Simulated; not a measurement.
# Sb2Ni2Tb2, r2SCAN: a self-consistent calculation at fixed positions

Program: an electronic-structure code (development build), plane waves with its own PAW datasets. The cell is strained, with displaced atoms. It was generated, and needn't be a real material.

## Input

Lengths are in Å, energies in eV and positions fractional. Keys for the starting density, mixing and convergence are left out.

```yaml
crystal:
  lattice:
    - [-3.184962, -0.063545, 3.210294]
    - [3.201135, -0.13434, 3.226466]
    - [-0.070795, 6.656139, -0.197885]
  atoms:
    - { symbol: Sb, position: [0.013685, 0.995384, 0.998729] }
    - { symbol: Sb, position: [0.467565, 0.518234, 0.50715] }
    - { symbol: Ni, position: [0.005498, 0.492534, 0.262325] }
    - { symbol: Ni, position: [0.45972, 0.003433, 0.764423] }
    - { symbol: Tb, position: [0.017311, 0.978592, 0.499085] }
    - { symbol: Tb, position: [0.506342, 0.497468, 0.991228] }
kpoints:
  mp_grid: { grid: [4, 4, 3], shift: [0.5, 0.5, 0.5] }
magnetization:
  spin_polarized: false
scf:
  occupations: { method: fermi_dirac }
  lower_state_search: standard
hamiltonian:
  pseudopotentials: { kind: paw }
  xc: r2scan
basis:
  ecutwfc: 500
```

## Result

- Free energy: -44596.2973 eV per cell, -7432.7162 eV per atom (its zero depends on the PAW datasets)
- Energy extrapolated to zero smearing: -44596.2095 eV per cell
- Valence electrons: 104
- k-points at the start of the run: 24
- Spin: not polarised

Electrons near each atom are the smooth valence density's integral over a sphere (radii in Å: Sb 1.40, Ni 1.38, Tb 1.40). The spheres may overlap, only waves up to 11 Å⁻¹ are summed, and the values aren't ionic charges.

| Atom | Electrons |
|---|---|
| Sb 1 | 13.23 |
| Sb 2 | 13.25 |
| Ni 3 | 17.65 |
| Ni 4 | 17.74 |
| Tb 5 | 16.89 |
| Tb 6 | 16.83 |

Long-wave Fourier components of the smooth valence density, as its integral over the cell times exp(-iG·r), in electrons:

| h k l | d, Å | Re | Im |
|---|---|---|---|
| 0 0 1 | 6.646 | 0.21 | 1.51 |
| 0 1 0 | 4.539 | -0.05 | 2.33 |
| 1 0 0 | 4.521 | 0.62 | -8.91 |
| 0 1 -1 | 3.854 | -2.91 | -31.9 |
| 1 0 -1 | 3.786 | -11.9 | 33.7 |
| 1 0 1 | 3.692 | -5.18 | -27.5 |
| 0 1 1 | 3.651 | -3.64 | 25.6 |
| 0 0 2 | 3.323 | 15.9 | 5.61 |
| 1 1 0 | 3.214 | 15.2 | -3.08 |
| 1 -1 0 | 3.192 | 14.4 | -4.44 |
| 1 1 -1 | 2.964 | -3.10 | -3.51 |
| 1 -1 1 | 2.902 | 5.20 | -0.52 |
| 1 -1 -1 | 2.854 | -4.07 | -3.44 |
| 1 1 1 | 2.827 | 2.77 | -0.66 |

This state isn't known to be the ground state.
